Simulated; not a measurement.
# Sc3Br5, HSE06: a self-consistent calculation at fixed positions

Program: an electronic-structure code (development build), plane waves with its own PAW datasets. The cell is a known structure type with other elements put in, at an estimated volume. It was generated, and needn't be a real material.

## Input

Lengths are in Å, energies in eV and positions fractional. Keys for the starting density, mixing and convergence are left out.

```yaml
crystal:
  lattice:
    - [4.026299, 0.0, 0.0]
    - [0.0, 4.026299, 0.0]
    - [0.0, 0.0, 14.111173]
  atoms:
    - { symbol: Sc, position: [0.5, 0.5, 0.125] }
    - { symbol: Sc, position: [0.5, 0.5, 0.875] }
    - { symbol: Br, position: [0.0, 0.0, 0.25] }
    - { symbol: Br, position: [0.0, 0.0, 0.75] }
    - { symbol: Br, position: [0.0, 0.0, 0.0] }
    - { symbol: Br, position: [0.5, 0.5, 0.375] }
    - { symbol: Br, position: [0.5, 0.5, 0.625] }
    - { symbol: Sc, position: [0.0, 0.0, 0.5] }
kpoints:
  mp_grid: { grid: [3, 3, 1], shift: [0, 0, 0] }
magnetization:
  spin_polarized: false
scf:
  occupations: { method: methfessel_paxton, width: 0.1991 }
hamiltonian:
  pseudopotentials: { kind: paw }
  xc: hse06
basis:
  ecutwfc: 420
```

## Result

The hybrid ran on the mesh above. Its free energy and density were then corrected to a 5×5×2 mesh, by adding the change that a PBE run showed between the two meshes.

- Free energy: -20338.3083 eV per cell, -2542.2885 eV per atom (its zero depends on the PAW datasets)
- Valence electrons: 68
- k-points at the start of the run: 3
- Spin: not polarised

Electrons near each atom are the smooth valence density's integral over a sphere (radii in Å: Sc 1.40, Br 1.40). The spheres may overlap, only waves up to 11 Å⁻¹ are summed, and the values aren't ionic charges.

| Atom | Electrons |
|---|---|
| Sc 1 | 9.14 |
| Sc 2 | 9.14 |
| Br 3 | 6.04 |
| Br 4 | 6.04 |
| Br 5 | 6.02 |
| Br 6 | 6.04 |
| Br 7 | 6.04 |
| Sc 8 | 9.03 |

Long-wave Fourier components of the smooth valence density, as its integral over the cell times exp(-iG·r), in electrons:

| h k l | d, Å | Re | Im |
|---|---|---|---|
| 0 0 1 | 14.111 | 1.58 | 0.00 |
| 0 0 2 | 7.056 | 3.50 | 0.00 |
| 0 0 3 | 4.704 | -7.80 | 0.00 |
| 0 1 0 | 4.026 | -3.61 | 0.00 |
| 1 0 0 | 4.026 | -3.61 | 0.00 |
| 0 1 1 | 3.872 | -7.94 | 0.00 |
| 0 1 -1 | 3.872 | -7.94 | 0.00 |
| 1 0 1 | 3.872 | -7.94 | 0.00 |
| 1 0 -1 | 3.872 | -7.94 | 0.00 |
| 0 0 4 | 3.528 | -2.95 | 0.00 |
| 0 1 2 | 3.497 | 2.95 | 0.00 |
| 0 1 -2 | 3.497 | 2.95 | 0.00 |
| 1 0 2 | 3.497 | 2.95 | 0.00 |
| 1 0 -2 | 3.497 | 2.95 | 0.00 |

This state isn't known to be the ground state.
